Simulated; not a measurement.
# K2Cd3, PBE: a self-consistent calculation at fixed positions

Program: an electronic-structure code (development build), plane waves with its own PAW datasets. The system is an isolated atom, molecule or cluster in a periodic box.

## Input

Lengths are in Å, energies in eV and positions fractional. Keys for the starting density, mixing and convergence are left out.

```yaml
crystal:
  lattice:
    - [13.651772, 0.0, 0.0]
    - [0.0, 13.871336, 0.0]
    - [0.0, 0.0, 13.71827]
  atoms:
    - { symbol: K, position: [0.44355225, 0.516488907, 0.492416227] }
    - { symbol: Cd, position: [0.531562845, 0.631788032, 0.627679579] }
    - { symbol: Cd, position: [0.374133978, 0.428548109, 0.372320421] }
    - { symbol: Cd, position: [0.609994056, 0.509004052, 0.399669022] }
    - { symbol: K, position: [0.625866022, 0.368211968, 0.527166035] }
kpoints:
  mp_grid: { grid: [1, 1, 1], shift: [0.0, 0.0, 0.0] }
magnetization:
  spin_polarized: false
scf:
  occupations: { method: fermi_dirac }
  lower_state_search: "off"
hamiltonian:
  pseudopotentials: { kind: paw }
  xc: pbe
basis:
  ecutwfc: 420
```

## Result

- Free energy: -27831.6607 eV per cell, -5566.3321 eV per atom (its zero depends on the PAW datasets)
- Energy extrapolated to zero smearing: -27831.5203 eV per cell
- Valence electrons: 78
- k-points at the start of the run: 1
- Spin: not polarised

Electrons near each atom are the smooth valence density's integral over a sphere (radii in Å: K 1.40, Cd 1.40). The spheres may overlap, only waves up to 11 Å⁻¹ are summed, and the values aren't ionic charges.

| Atom | Electrons |
|---|---|
| K 1 | 8.24 |
| Cd 2 | 18.66 |
| Cd 3 | 18.81 |
| Cd 4 | 18.78 |
| K 5 | 7.89 |

Long-wave Fourier components of the smooth valence density, as its integral over the cell times exp(-iG·r), in electrons:

| h k l | d, Å | Re | Im |
|---|---|---|---|
| 0 1 0 | 13.871 | -64.8 | 1.66 |
| 0 0 1 | 13.718 | -60.0 | -10.6 |
| 1 0 0 | 13.652 | -62.2 | 5.50 |
| 0 1 1 | 9.754 | 35.7 | 14.1 |
| 0 1 -1 | 9.754 | 64.6 | -13.7 |
| 1 1 0 | 9.730 | 46.3 | -8.99 |
| 1 -1 0 | 9.730 | 56.2 | 1.69 |
| 1 0 1 | 9.677 | 41.4 | -1.60 |
| 1 0 -1 | 9.677 | 54.2 | -10.3 |
| 1 1 1 | 7.936 | -20.6 | 2.36 |
| 1 1 -1 | 7.936 | -54.4 | 11.5 |
| 1 -1 1 | 7.936 | -50.4 | -9.84 |
| 1 -1 -1 | 7.936 | -33.5 | 12.5 |
| 0 2 0 | 6.936 | 35.2 | 0.12 |

This state isn't known to be the ground state.
